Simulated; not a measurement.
# Zn2Ga2Eu2, a composed functional: a self-consistent calculation at fixed positions

Program: an electronic-structure code (development build), plane waves with its own PAW datasets. The cell is a known structure type with other elements put in, at an estimated volume. It was generated, and needn't be a real material.

## Input

Lengths are in Å, energies in eV and positions fractional. Keys for the starting density, mixing and convergence are left out.

```yaml
crystal:
  lattice:
    - [2.209035, 3.826159, 0.0]
    - [-2.209035, 3.826159, 0.0]
    - [0.0, 0.0, 8.848463]
  atoms:
    - { symbol: Zn, position: [0.3333, 0.3334, 0.25] }
    - { symbol: Zn, position: [0.6666, 0.6667, 0.75] }
    - { symbol: Ga, position: [0.3333, 0.3334, 0.75] }
    - { symbol: Ga, position: [0.6666, 0.6667, 0.25] }
    - { symbol: Eu, position: [0.0, 0.0, 0.0] }
    - { symbol: Eu, position: [0.0, 0.0, 0.5] }
kpoints:
  mp_grid: { grid: [5, 5, 2], shift: [0.0, 0.0, 0.0] }
magnetization:
  spin_polarized: false
scf:
  occupations: { method: fermi_dirac, width: 0.0117 }
  lower_state_search: "off"
hamiltonian:
  pseudopotentials: { kind: paw }
  xc:
    exchange: { pbe: { weight: 1.0, kappa: 1.1, mu: 0.1945 } }
    correlation: pbe
basis:
  ecutwfc: 420
```

## Result

- Free energy: -31640.9128 eV per cell, -5273.4855 eV per atom (its zero depends on the PAW datasets)
- Energy extrapolated to zero smearing: -31640.8936 eV per cell
- Valence electrons: 84
- k-points at the start of the run: 18
- Spin: not polarised

Electrons near each atom are the smooth valence density's integral over a sphere (radii in Å: Zn 1.40, Ga 1.40, Eu 1.40). The spheres may overlap, only waves up to 11 Å⁻¹ are summed, and the values aren't ionic charges.

| Atom | Electrons |
|---|---|
| Zn 1 | 11.24 |
| Zn 2 | 11.24 |
| Ga 3 | 12.02 |
| Ga 4 | 12.02 |
| Eu 5 | 14.66 |
| Eu 6 | 14.66 |

Long-wave Fourier components of the smooth valence density, as the integral over the cell of the density times exp(-iG·r), in electrons:

| h k l | d, Å | Re | Im |
|---|---|---|---|
| 0 0 2 | 4.424 | -16.5 | 0.00 |
| 0 1 0 | 3.826 | 3.31 | 0.01 |
| 1 0 0 | 3.826 | 3.31 | -0.01 |
| 1 1 0 | 3.826 | 3.32 | 0.00 |
| 0 1 1 | 3.512 | 1.28 | 0.00 |
| 0 1 -1 | 3.512 | -1.28 | 0.00 |
| 1 0 1 | 3.512 | 1.28 | 0.00 |
| 1 0 -1 | 3.512 | -1.28 | 0.00 |
| 1 1 1 | 3.512 | -1.28 | 0.00 |
| 1 1 -1 | 3.512 | 1.28 | 0.00 |
| 0 1 2 | 2.894 | 35.7 | -0.01 |
| 0 1 -2 | 2.894 | 35.7 | -0.01 |
| 1 0 2 | 2.894 | 35.7 | 0.01 |
| 1 0 -2 | 2.894 | 35.7 | 0.01 |

A later search on this cell and these settings reached a state 5.6 meV per atom lower, so the state above isn't the ground state. Spin polarisation was switched off, and a magnetic state may lie much lower.
